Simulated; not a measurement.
# Se4In2Rb2S, a composed functional: a self-consistent calculation at fixed positions

Program: an electronic-structure code (development build), plane waves with its own PAW datasets. The cell is a crystal's, with a point defect. It was generated, and needn't be a real material.

## Input

Lengths are in Å, energies in eV and positions fractional. Keys for the starting density, mixing and convergence are left out.

```yaml
crystal:
  lattice:
    - [6.978921, 3.998665, -0.109305]
    - [-2.218691, 3.812269, 0.097962]
    - [2.135445, 1.431021, 7.751844]
  atoms:
    - { symbol: Se, position: [0.261903, 0.500522, 0.703051] }
    - { symbol: Se, position: [0.762211, 0.011209, 0.703871] }
    - { symbol: Se, position: [0.22815, 0.001553, 0.296788] }
    - { symbol: Se, position: [0.738281, 0.501987, 0.292704] }
    - { symbol: In, position: [0.001059, 0.496559, 0.493991] }
    - { symbol: In, position: [0.498016, 0.991182, 0.502838] }
    - { symbol: Rb, position: [1.5e-05, 0.026401, 0.012258] }
    - { symbol: Rb, position: [0.504961, 0.499522, 0.006164] }
    - { symbol: S, position: [0.116802, 0.923981, 0.614514] }
kpoints:
  mp_grid: { grid: [3, 4, 3], shift: [0.0, 0.0, 0.0] }
magnetization:
  spin_polarized: false
scf:
  occupations: { method: gaussian, width: 0.189 }
  lower_state_search: "off"
hamiltonian:
  pseudopotentials: { kind: paw }
  xc: { exchange: r2scan, correlation: pbesol }
basis:
  ecutwfc: 500
```

## Result

- Free energy: -40659.4413 eV per cell, -4517.7157 eV per atom (its zero depends on the PAW datasets)
- Energy extrapolated to zero smearing: -40659.4124 eV per cell
- Valence electrons: 114
- k-points at the start of the run: 19
- Spin: not polarised

Electrons near each atom are the smooth valence density's integral over a sphere (radii in Å: Se 1.40, In 1.40, Rb 1.40, S 1.32). The spheres may overlap, only waves up to 11 Å⁻¹ are summed, and the values aren't ionic charges.

| Atom | Electrons |
|---|---|
| Se 1 | 15.01 |
| Se 2 | 14.92 |
| Se 3 | 14.99 |
| Se 4 | 14.93 |
| In 5 | 11.24 |
| In 6 | 11.17 |
| Rb 7 | 7.48 |
| Rb 8 | 7.46 |
| S 9 | 5.37 |

Long-wave Fourier components of the smooth valence density, as its integral over the cell times exp(-iG·r), in electrons:

| h k l | d, Å | Re | Im |
|---|---|---|---|
| 0 0 1 | 7.780 | -29.0 | 2.23 |
| 1 0 0 | 7.669 | 4.85 | -3.21 |
| 1 0 1 | 6.535 | -0.62 | 4.00 |
| 1 0 -1 | 4.787 | -4.67 | 2.40 |
| 0 1 0 | 4.407 | 3.40 | 0.30 |
| 1 0 2 | 3.988 | -2.44 | -2.48 |
| 2 0 1 | 3.943 | 0.25 | 1.93 |
| 0 1 1 | 3.911 | -3.09 | 0.31 |
| 0 0 2 | 3.890 | -13.1 | -4.95 |
| 1 -1 0 | 3.855 | -2.00 | -1.87 |
| 2 0 0 | 3.835 | -20.2 | -5.21 |
| 1 1 0 | 3.788 | 1.42 | -2.66 |
| 0 1 -1 | 3.763 | -2.32 | -4.65 |
| 1 1 1 | 3.689 | -22.5 | 2.28 |

This state isn't known to be the ground state.
